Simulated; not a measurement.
# Be2Rb2F8Pb, a composed functional: a self-consistent calculation at fixed positions

Program: an electronic-structure code (development build), plane waves with its own PAW datasets. The cell is a known structure type with other elements put in, at an estimated volume. It was generated, and needn't be a real material.

## Input

Lengths are in Å, energies in eV and positions fractional. Keys for the starting density, mixing and convergence are left out.

```yaml
crystal:
  lattice:
    - [5.502505, 0.0, 0.0]
    - [-2.751253, 4.765311, 0.0]
    - [-2.751253, 1.588434, 6.892839]
  atoms:
    - { symbol: Be, position: [0.407, 0.593, 0.221] }
    - { symbol: Be, position: [0.593, 0.407, 0.779] }
    - { symbol: Rb, position: [0.206, 0.794, 0.618] }
    - { symbol: Rb, position: [0.794, 0.206, 0.382] }
    - { symbol: F, position: [0.33, 0.67, 0.99] }
    - { symbol: F, position: [0.67, 0.33, 0.01] }
    - { symbol: Pb, position: [0.0, 0.0, 0.0] }
    - { symbol: F, position: [0.277, 0.723, 0.293] }
    - { symbol: F, position: [0.277, 0.261, 0.293] }
    - { symbol: F, position: [0.739, 0.723, 0.293] }
    - { symbol: F, position: [0.723, 0.277, 0.707] }
    - { symbol: F, position: [0.261, 0.277, 0.707] }
    - { symbol: F, position: [0.723, 0.739, 0.707] }
kpoints:
  mp_grid: { grid: [4, 4, 3], shift: [0.5, 0.5, 0.5] }
magnetization:
  spin_polarized: false
scf:
  occupations: { method: fermi_dirac, width: 0.0285 }
  lower_state_search: "off"
hamiltonian:
  pseudopotentials: { kind: paw }
  xc: { exchange: { rpbe: 0.18, slater: 0.82 }, correlation: lyp }
basis:
  ecutwfc: 420
```

## Result

- Free energy: -24383.9940 eV per cell, -1875.6918 eV per atom (its zero depends on the PAW datasets)
- Energy extrapolated to zero smearing: -24383.9940 eV per cell
- Valence electrons: 92
- k-points at the start of the run: 16
- Spin: not polarised

Electrons near each atom are the smooth valence density's integral over a sphere (radii in Å: Be 1.31, Rb 1.40, F 0.96, Pb 1.40). The spheres may overlap, only waves up to 11 Å⁻¹ are summed, and the values aren't ionic charges.

| Atom | Electrons |
|---|---|
| Be 1 | 5.69 |
| Be 2 | 5.69 |
| Rb 3 | 7.50 |
| Rb 4 | 7.50 |
| F 5 | 6.69 |
| F 6 | 6.69 |
| Pb 7 | 11.62 |
| F 8 | 6.72 |
| F 9 | 6.72 |
| F 10 | 6.72 |
| F 11 | 6.72 |
| F 12 | 6.72 |
| F 13 | 6.72 |

Long-wave Fourier components of the smooth valence density, as its integral over the cell times exp(-iG·r), in electrons:

| h k l | d, Å | Re | Im |
|---|---|---|---|
| 0 0 1 | 6.893 | 4.00 | 0.00 |
| 0 1 0 | 4.644 | 0.47 | 0.00 |
| 1 0 0 | 4.644 | 0.47 | 0.00 |
| 1 -1 -1 | 4.644 | 0.47 | 0.00 |
| 0 1 1 | 4.328 | 6.76 | 0.00 |
| 1 0 -1 | 4.328 | 6.76 | 0.00 |
| 1 -1 0 | 4.328 | 6.76 | 0.00 |
| 1 0 1 | 3.504 | -2.81 | 0.00 |
| 1 -1 -2 | 3.504 | -2.81 | 0.00 |
| 0 1 -1 | 3.504 | -2.81 | 0.00 |
| 0 0 2 | 3.446 | -10.5 | 0.00 |
| 0 1 2 | 3.123 | 9.03 | 0.00 |
| 1 0 -2 | 3.123 | 9.03 | 0.00 |
| 1 -1 1 | 3.123 | 9.03 | 0.00 |

This state isn't known to be the ground state.
